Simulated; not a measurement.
# AgTiSe2, a composed functional: a self-consistent calculation at fixed positions

Program: an electronic-structure code (development build), plane waves with its own PAW datasets. The cell is a known structure type with other elements put in, at an estimated volume. It was generated, and needn't be a real material.

## Input

Lengths are in Å, energies in eV and positions fractional. Keys for the starting density, mixing and convergence are left out.

```yaml
crystal:
  lattice:
    - [1.84397, 3.193846, 0.0]
    - [-1.84397, 3.193846, 0.0]
    - [-1.84397, 1.064612, 7.193903]
  atoms:
    - { symbol: Ag, position: [0.1527, 0.6946, 0.4581], spin: 0.0 }
    - { symbol: Ti, position: [0.0, 0.0, 0.0], spin: 1.0 }
    - { symbol: Se, position: [0.2703, 0.4594, 0.8109], spin: 0.0 }
    - { symbol: Se, position: [0.7324, 0.5352, 0.1972], spin: 0.0 }
kpoints:
  mp_grid: { grid: [3, 4, 2], shift: [0, 0, 0] }
magnetization:
  spin_polarized: true
scf:
  occupations: { method: methfessel_paxton, width: 0.0957 }
hamiltonian:
  pseudopotentials: { kind: paw }
  xc:
    exchange: pbe
    correlation: pbe
    exx: [{ coeff: 0.215, omega: 1.009 }, { coeff: 0.107 }]
basis:
  ecutwfc: 420
```

## Result

The hybrid ran on the mesh above. Its free energy and density were then corrected to a 6×6×3 mesh, by adding the change that a PBE run showed between the two meshes.

- Free energy: -21035.6635 eV per cell, -5258.9159 eV per atom (its zero depends on the PAW datasets)
- Valence electrons: 63
- Spin: collinear
- Total spin moment of the cell: about 0.8 μB

Electrons near each atom are the smooth valence density's integral over a sphere (radii in Å: Ag 1.40, Ti 1.40, Se 1.40). The spheres may overlap, only waves up to 11 Å⁻¹ are summed, and the values aren't ionic charges. The spin moments are the program's own, from other spheres that don't overlap.

| Atom | Electrons | Spin moment, μB |
|---|---|---|
| Ag 1 | 17.96 | 0.01 |
| Ti 2 | 10.99 | 0.68 |
| Se 3 | 15.24 | -0.03 |
| Se 4 | 15.21 | -0.02 |

Long-wave Fourier components of the smooth valence density, as its integral over the cell times exp(-iG·r), in electrons:

| h k l | d, Å | Re | Im |
|---|---|---|---|
| 0 0 1 | 7.194 | 4.19 | -4.79 |
| 0 0 2 | 3.597 | 2.17 | 8.04 |
| 1 0 0 | 3.159 | 12.4 | -10.7 |
| 0 1 1 | 3.159 | 12.4 | -10.7 |
| 1 1 0 | 3.159 | 12.4 | 10.7 |
| 1 0 -1 | 3.062 | -18.5 | 11.7 |
| 0 1 0 | 3.062 | -18.5 | 11.7 |
| 1 1 1 | 3.062 | -18.5 | -11.7 |
| 1 0 1 | 2.748 | 15.8 | 6.97 |
| 0 1 2 | 2.748 | 15.8 | 6.97 |
| 1 1 -1 | 2.748 | 15.8 | -6.97 |
| 1 0 -2 | 2.567 | -3.66 | -11.6 |
| 0 1 -1 | 2.567 | -3.68 | -11.6 |
| 1 1 2 | 2.567 | -3.67 | 11.6 |

This state isn't known to be the ground state.
